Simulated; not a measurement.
# Au6Ta4, BLYP: a self-consistent calculation at fixed positions

Program: an electronic-structure code (development build), plane waves with its own PAW datasets. The cell is a known structure type with other elements put in, at an estimated volume. It was generated, and needn't be a real material.

## Input

Lengths are in Å, energies in eV and positions fractional. Keys for the starting density, mixing and convergence are left out.

```yaml
crystal:
  lattice:
    - [0.0, 3.087109, 0.0]
    - [0.327896, -1.543554, 6.376986]
    - [9.040945, -1.543554, 0.0]
  atoms:
    - { symbol: Au, position: [0.10522, 0.23811, 0.97233] }
    - { symbol: Au, position: [0.89478, 0.76189, 0.02767] }
    - { symbol: Ta, position: [0.2301, 0.07108, 0.38912] }
    - { symbol: Ta, position: [0.7699, 0.92892, 0.61088] }
    - { symbol: Ta, position: [0.41688, 0.97715, 0.85661] }
    - { symbol: Ta, position: [0.58312, 0.02285, 0.14339] }
    - { symbol: Au, position: [0.18734, 0.66164, 0.71304] }
    - { symbol: Au, position: [0.81266, 0.33836, 0.28696] }
    - { symbol: Au, position: [0.43128, 0.22389, 0.63867] }
    - { symbol: Au, position: [0.56872, 0.77611, 0.36133] }
kpoints:
  mp_grid: { grid: [6, 3, 2], shift: [0.5, 0.5, 0.5] }
magnetization:
  spin_polarized: false
scf:
  occupations: { method: methfessel_paxton, width: 0.1503 }
  lower_state_search: "off"
hamiltonian:
  pseudopotentials: { kind: paw }
  xc: blyp
basis:
  ecutwfc: 420
```

## Result

- Free energy: -118867.1822 eV per cell, -11886.7182 eV per atom (its zero depends on the PAW datasets)
- Energy extrapolated to zero smearing: -118867.1835 eV per cell
- Valence electrons: 166
- k-points at the start of the run: 18
- Spin: not polarised

Electrons near each atom are the smooth valence density's integral over a sphere (radii in Å: Au 1.40, Ta 1.40). The spheres may overlap, only waves up to 11 Å⁻¹ are summed, and the values aren't ionic charges.

| Atom | Electrons |
|---|---|
| Au 1 | 18.25 |
| Au 2 | 18.25 |
| Ta 3 | 12.24 |
| Ta 4 | 12.24 |
| Ta 5 | 12.11 |
| Ta 6 | 12.11 |
| Au 7 | 18.24 |
| Au 8 | 18.24 |
| Au 9 | 18.37 |
| Au 10 | 18.37 |

Long-wave Fourier components of the smooth valence density, as its integral over the cell times exp(-iG·r), in electrons:

| h k l | d, Å | Re | Im |
|---|---|---|---|
| 0 0 1 | 9.029 | 0.48 | 0.00 |
| 0 1 0 | 6.377 | 31.9 | 0.00 |
| 0 1 1 | 5.340 | -3.57 | 0.00 |
| 0 1 -1 | 5.087 | 5.97 | 0.00 |
| 0 0 2 | 4.514 | -4.74 | 0.00 |
| 0 1 2 | 3.777 | 10.9 | 0.00 |
| 0 1 -2 | 3.599 | 14.8 | 0.00 |
| 0 2 0 | 3.188 | -35.8 | 0.00 |
| 0 2 1 | 3.056 | 12.7 | 0.00 |
| 0 0 3 | 3.010 | 50.1 | 0.00 |
| 1 0 0 | 2.966 | -3.52 | 0.00 |
| 1 -1 -1 | 2.966 | -3.51 | 0.00 |
| 0 2 -1 | 2.959 | -21.6 | 0.00 |
| 1 -1 0 | 2.954 | -6.29 | 0.00 |

This state isn't known to be the ground state.
